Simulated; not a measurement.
# InNSc3, r2SCAN: a self-consistent calculation at fixed positions

Program: an electronic-structure code (development build), plane waves with its own PAW datasets. The cell matches entry 1533894 of the Crystallography Open Database, at 0.975 times its volume per atom.

## Input

Lengths are in Å, energies in eV and positions fractional. Keys for the starting density, mixing and convergence are left out.

```yaml
crystal:
  lattice:
    - [4.410918, 0.0, 0.0]
    - [0.0, 4.410918, 0.0]
    - [0.0, 0.0, 4.410918]
  atoms:
    - { symbol: In, position: [0.0, 0.0, 0.0] }
    - { symbol: "N", position: [0.5, 0.5, 0.5] }
    - { symbol: Sc, position: [0.5, 0.5, 0.0] }
    - { symbol: Sc, position: [0.0, 0.5, 0.5] }
    - { symbol: Sc, position: [0.5, 0.0, 0.5] }
kpoints:
  mp_grid: { grid: [4, 4, 4], shift: [0.5, 0.5, 0.5] }
magnetization:
  spin_polarized: false
scf:
  occupations: { method: gaussian, width: 0.0209 }
  lower_state_search: "off"
hamiltonian:
  pseudopotentials: { kind: paw }
  xc: r2scan
basis:
  ecutwfc: 500
```

## Result

- Free energy: -12424.7505 eV per cell, -2484.9501 eV per atom (its zero depends on the PAW datasets)
- Energy extrapolated to zero smearing: -12424.7485 eV per cell
- Valence electrons: 51
- k-points at the start of the run: 4
- Spin: not polarised

Electrons near each atom are the smooth valence density's integral over a sphere (radii in Å: In 1.40, N 1.02, Sc 1.40). The spheres may overlap, only waves up to 11 Å⁻¹ are summed, and the values aren't ionic charges.

| Atom | Electrons |
|---|---|
| In 1 | 11.72 |
| N 2 | 4.99 |
| Sc 3 | 9.73 |
| Sc 4 | 9.73 |
| Sc 5 | 9.73 |

Long-wave Fourier components of the smooth valence density, as its integral over the cell times exp(-iG·r), in electrons:

| h k l | d, Å | Re | Im |
|---|---|---|---|
| 0 0 1 | 4.411 | -2.52 | 0.00 |
| 0 1 0 | 4.411 | -2.52 | 0.00 |
| 1 0 0 | 4.411 | -2.52 | 0.00 |
| 0 1 1 | 3.119 | 4.96 | 0.00 |
| 0 1 -1 | 3.119 | 4.96 | 0.00 |
| 1 0 1 | 3.119 | 4.96 | 0.00 |
| 1 0 -1 | 3.119 | 4.96 | 0.00 |
| 1 1 0 | 3.119 | 4.96 | 0.00 |
| 1 -1 0 | 3.119 | 4.96 | 0.00 |
| 1 1 1 | 2.547 | 19.6 | 0.00 |
| 1 1 -1 | 2.547 | 19.6 | 0.00 |
| 1 -1 1 | 2.547 | 19.6 | 0.00 |
| 1 -1 -1 | 2.547 | 19.6 | 0.00 |
| 0 0 2 | 2.205 | 21.7 | 0.00 |

This state isn't known to be the ground state.
